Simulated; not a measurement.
# CaAuBi, PBE0 with spin-orbit coupling: a self-consistent calculation at fixed positions

Program: an electronic-structure code (development build), plane waves with its own PAW datasets. The cell is strained, with displaced atoms. It was generated, and needn't be a real material.

## Input

Lengths are in Å, energies in eV and positions fractional. Keys for the starting density, mixing and convergence are left out.

```yaml
crystal:
  lattice:
    - [0.01274, 3.498604, 3.47727]
    - [3.465012, 0.024952, 3.465058]
    - [3.462152, 3.483532, 0.027812]
  atoms:
    - { symbol: Ca, position: [0.046414, 0.882614, 0.049526] }
    - { symbol: Au, position: [0.274807, 0.206608, 0.270668] }
    - { symbol: Bi, position: [0.518316, 0.339341, 0.558933] }
kpoints:
  mp_grid: { grid: [3, 3, 3], shift: [0, 0, 0] }
magnetization:
  noncollinear: true
  spin_orbit: true
scf:
  occupations: { method: fermi_dirac, width: 0.0245 }
hamiltonian:
  pseudopotentials: { kind: paw_fr }
  xc: pbe0
basis:
  ecutwfc: 420
```

## Result

The hybrid ran on the mesh above. Its free energy and density were then corrected to a 5×5×5 mesh, by adding the change that a PBE run showed between the two meshes.

- Free energy: -27391.9804 eV per cell, -9130.6601 eV per atom (its zero depends on the PAW datasets)
- Valence electrons: 44
- k-points at the start of the run: 14
- Spin: spinor wavefunctions, with every site's spin moment under 0.01 μB

Electrons near each atom are the smooth valence density's integral over a sphere (radii in Å: Ca 1.40, Au 1.40, Bi 1.40). The spheres may overlap, only waves up to 11 Å⁻¹ are summed, and the values aren't ionic charges.

| Atom | Electrons |
|---|---|
| Ca 1 | 8.45 |
| Au 2 | 17.96 |
| Bi 3 | 12.98 |

Long-wave Fourier components of the smooth valence density, as the integral over the cell of the density times exp(-iG·r), in electrons:

| h k l | d, Å | Re | Im |
|---|---|---|---|
| 1 1 1 | 4.025 | -1.96 | 10.2 |
| 1 0 0 | 4.006 | -5.87 | -15.0 |
| 0 1 0 | 3.987 | 3.44 | -17.8 |
| 0 0 1 | 3.983 | -4.91 | -12.6 |
| 1 0 1 | 3.478 | 0.58 | -4.11 |
| 0 1 1 | 3.457 | -0.03 | 6.15 |
| 1 1 0 | 3.457 | -1.73 | 8.27 |
| 2 1 1 | 2.466 | 19.7 | 0.08 |
| 1 1 2 | 2.455 | 20.0 | -1.25 |
| 1 2 1 | 2.450 | 12.3 | 11.9 |
| 1 -1 0 | 2.449 | 13.6 | -13.3 |
| 1 0 -1 | 2.439 | 19.9 | 1.36 |
| 0 1 -1 | 2.438 | 12.1 | 13.5 |
| 2 1 2 | 2.104 | -3.57 | -9.19 |

This state isn't known to be the ground state.
